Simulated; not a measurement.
# Ag2F8Au2, PBE: a self-consistent calculation at fixed positions

Program: an electronic-structure code (development build), plane waves with its own PAW datasets. The cell is strained, with displaced atoms. It was generated, and needn't be a real material.

## Input

Lengths are in Å, energies in eV and positions fractional. Keys for the starting density, mixing and convergence are left out.

```yaml
crystal:
  lattice:
    - [0.047787, 5.859652, -0.052697]
    - [5.794838, 0.047787, 0.032672]
    - [2.890799, 3.002934, -5.593757]
  atoms:
    - { symbol: Ag, position: [0.23821, 0.258202, 0.51652] }
    - { symbol: Ag, position: [0.742016, 0.736342, 0.519051] }
    - { symbol: F, position: [0.524401, 0.003507, 0.2506] }
    - { symbol: F, position: [0.028908, 0.171677, 0.287859] }
    - { symbol: F, position: [0.20924, 0.728412, 0.228453] }
    - { symbol: F, position: [0.704353, 0.518428, 0.251928] }
    - { symbol: F, position: [0.947936, 0.793741, 0.756928] }
    - { symbol: F, position: [0.423116, 0.969971, 0.776806] }
    - { symbol: F, position: [0.28736, 0.49052, 0.750784] }
    - { symbol: F, position: [0.792494, 0.291238, 0.774589] }
    - { symbol: Au, position: [0.498775, 0.01761, 0.978956] }
    - { symbol: Au, position: [0.023842, 0.503993, 0.992959] }
kpoints:
  mp_grid: { grid: [4, 4, 3], shift: [0.0, 0.0, 0.5] }
magnetization:
  spin_polarized: false
scf:
  occupations: { method: fermi_dirac }
  lower_state_search: "off"
hamiltonian:
  pseudopotentials: { kind: paw }
  xc: pbe
basis:
  ecutwfc: 420
```

## Result

- Free energy: -47936.0003 eV per cell, -3994.6667 eV per atom (its zero depends on the PAW datasets)
- Energy extrapolated to zero smearing: -47935.9980 eV per cell
- Valence electrons: 132
- k-points at the start of the run: 26
- Spin: not polarised

Electrons near each atom are the smooth valence density's integral over a sphere (radii in Å: Ag 1.40, F 0.96, Au 1.40). The spheres may overlap, only waves up to 11 Å⁻¹ are summed, and the values aren't ionic charges.

| Atom | Electrons |
|---|---|
| Ag 1 | 17.69 |
| Ag 2 | 17.69 |
| F 3 | 6.68 |
| F 4 | 6.59 |
| F 5 | 6.67 |
| F 6 | 6.67 |
| F 7 | 6.63 |
| F 8 | 6.81 |
| F 9 | 6.84 |
| F 10 | 6.72 |
| Au 11 | 18.64 |
| Au 12 | 18.31 |

Long-wave Fourier components of the smooth valence density, as the integral over the cell of the density times exp(-iG·r), in electrons:

| h k l | d, Å | Re | Im |
|---|---|---|---|
| 0 0 1 | 5.583 | 0.64 | 6.41 |
| 1 0 1 | 5.226 | -1.40 | -2.82 |
| 0 1 0 | 5.167 | -0.06 | 0.75 |
| 1 0 0 | 5.150 | 0.60 | -3.59 |
| 0 1 1 | 5.119 | 2.56 | -0.65 |
| 1 1 1 | 4.154 | -11.8 | 0.23 |
| 1 -1 0 | 4.086 | -11.0 | -0.31 |
| 1 1 2 | 3.340 | -50.1 | 4.52 |
| 1 -1 1 | 3.330 | -54.7 | -2.35 |
| 1 1 0 | 3.325 | -48.1 | -1.72 |
| 1 -1 -1 | 3.265 | -54.0 | -2.91 |
| 1 0 2 | 3.167 | -0.68 | -1.96 |
| 0 1 -1 | 3.148 | 1.23 | 1.61 |
| 1 0 -1 | 3.116 | -2.38 | -1.86 |

This state isn't known to be the ground state.
